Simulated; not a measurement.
# Os4Dy2, r2SCAN: a self-consistent calculation at fixed positions

Program: an electronic-structure code (development build), plane waves with its own PAW datasets. The cell is a known structure type with other elements put in, at an estimated volume. It was generated, and needn't be a real material.

## Input

Lengths are in Å, energies in eV and positions fractional. Keys for the starting density, mixing and convergence are left out.

```yaml
crystal:
  lattice:
    - [0.0, 3.720379, 3.720379]
    - [3.720379, 0.0, 3.720379]
    - [3.720379, 3.720379, 0.0]
  atoms:
    - { symbol: Os, position: [0.625, 0.625, 0.625] }
    - { symbol: Os, position: [0.125, 0.625, 0.625] }
    - { symbol: Os, position: [0.625, 0.625, 0.125] }
    - { symbol: Os, position: [0.625, 0.125, 0.625] }
    - { symbol: Dy, position: [0.0, 0.0, 0.0] }
    - { symbol: Dy, position: [0.25, 0.25, 0.25] }
kpoints:
  mp_grid: { grid: [4, 4, 4], shift: [0.0, 0.0, 0.0] }
magnetization:
  spin_polarized: false
scf:
  occupations: { method: fermi_dirac }
  lower_state_search: standard
hamiltonian:
  pseudopotentials: { kind: paw }
  xc: r2scan
basis:
  ecutwfc: 500
```

## Result

- Free energy: -66818.8428 eV per cell, -11136.4738 eV per atom (its zero depends on the PAW datasets)
- Energy extrapolated to zero smearing: -66818.5717 eV per cell
- Valence electrons: 104
- k-points at the start of the run: 36 (the crystal's symmetry wasn't imposed)
- Spin: not polarised

Electrons near each atom are the smooth valence density's integral over a sphere (radii in Å: Os 1.40, Dy 1.40). The spheres may overlap, only waves up to 11 Å⁻¹ are summed, and the values aren't ionic charges.

| Atom | Electrons |
|---|---|
| Os 1 | 15.15 |
| Os 2 | 15.15 |
| Os 3 | 15.15 |
| Os 4 | 15.15 |
| Dy 5 | 18.04 |
| Dy 6 | 18.04 |

Long-wave Fourier components of the smooth valence density, as the integral over the cell of the density times exp(-iG·r), in electrons:

| h k l | d, Å | Re | Im |
|---|---|---|---|
| 0 0 1 | 4.296 | -1.42 | 1.42 |
| 0 1 0 | 4.296 | -1.42 | 1.42 |
| 1 0 0 | 4.296 | -1.42 | 1.42 |
| 1 1 1 | 4.296 | -1.42 | -1.42 |
| 0 1 -1 | 2.631 | 22.6 | 0.00 |
| 1 0 -1 | 2.631 | 22.6 | 0.00 |
| 1 1 2 | 2.631 | 22.6 | 0.00 |
| 1 2 1 | 2.631 | 22.6 | 0.00 |
| 1 -1 0 | 2.631 | 22.6 | 0.00 |
| 2 1 1 | 2.631 | 22.6 | 0.00 |
| 0 1 2 | 2.244 | 18.6 | 18.6 |
| 0 2 1 | 2.244 | 18.6 | 18.6 |
| 1 0 2 | 2.244 | 18.6 | 18.6 |
| 1 1 -1 | 2.244 | 18.6 | -18.6 |

This state isn't known to be the ground state. Spin polarisation was switched off, and a magnetic state may lie much lower.
